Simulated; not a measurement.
# Pt3Mn, PBE: a self-consistent calculation at fixed positions

Program: an electronic-structure code (development build), plane waves with its own PAW datasets. The cell is a known structure type with other elements put in, then strained and with its atoms displaced. It was generated, and needn't be a real material.

## Input

Lengths are in Å, energies in eV and positions fractional. Keys for the starting density, mixing and convergence are left out.

```yaml
crystal:
  lattice:
    - [3.802054, -0.00141, 0.069855]
    - [-0.00141, 3.647514, -0.040498]
    - [0.069855, -0.040498, 3.716763]
  atoms:
    - { symbol: Pt, position: [0.901902, 0.404041, 0.440326] }
    - { symbol: Pt, position: [0.459368, 0.040877, 0.452848] }
    - { symbol: Pt, position: [0.513968, 0.475796, 0.978536] }
    - { symbol: Mn, position: [0.988147, 0.04059, 0.916299] }
kpoints:
  mp_grid: { grid: [5, 5, 5], shift: [0.0, 0.5, 0.0] }
magnetization:
  spin_polarized: false
scf:
  occupations: { method: fermi_dirac }
  lower_state_search: "off"
hamiltonian:
  pseudopotentials: { kind: paw }
  xc: pbe
basis:
  ecutwfc: 420
```

## Result

- Free energy: -41462.0853 eV per cell, -10365.5213 eV per atom (its zero depends on the PAW datasets)
- Energy extrapolated to zero smearing: -41461.9794 eV per cell
- Valence electrons: 69
- k-points at the start of the run: 63
- Spin: not polarised

Electrons near each atom are the smooth valence density's integral over a sphere (radii in Å: Pt 1.40, Mn 1.40). The spheres may overlap, only waves up to 11 Å⁻¹ are summed, and the values aren't ionic charges.

| Atom | Electrons |
|---|---|
| Pt 1 | 18.18 |
| Pt 2 | 17.98 |
| Pt 3 | 17.78 |
| Mn 4 | 15.41 |

Long-wave Fourier components of the smooth valence density, as its integral over the cell times exp(-iG·r), in electrons:

| h k l | d, Å | Re | Im |
|---|---|---|---|
| 1 0 0 | 3.800 | -3.10 | 6.23 |
| 0 0 1 | 3.714 | -1.32 | -0.81 |
| 0 1 0 | 3.647 | 0.55 | -15.2 |
| 1 0 1 | 2.707 | 1.25 | 2.01 |
| 1 -1 0 | 2.631 | 0.50 | -3.90 |
| 0 1 -1 | 2.631 | -1.56 | 0.22 |
| 1 1 0 | 2.631 | 6.13 | -10.0 |
| 1 0 -1 | 2.608 | -0.35 | -4.70 |
| 0 1 1 | 2.574 | -3.89 | 7.16 |
| 1 -1 1 | 2.191 | 24.6 | 13.5 |
| 1 1 1 | 2.157 | 21.3 | 13.4 |
| 1 1 -1 | 2.137 | 24.6 | -2.46 |
| 1 -1 -1 | 2.106 | 27.4 | -5.03 |
| 2 0 0 | 1.900 | 19.7 | 8.34 |

This state isn't known to be the ground state.
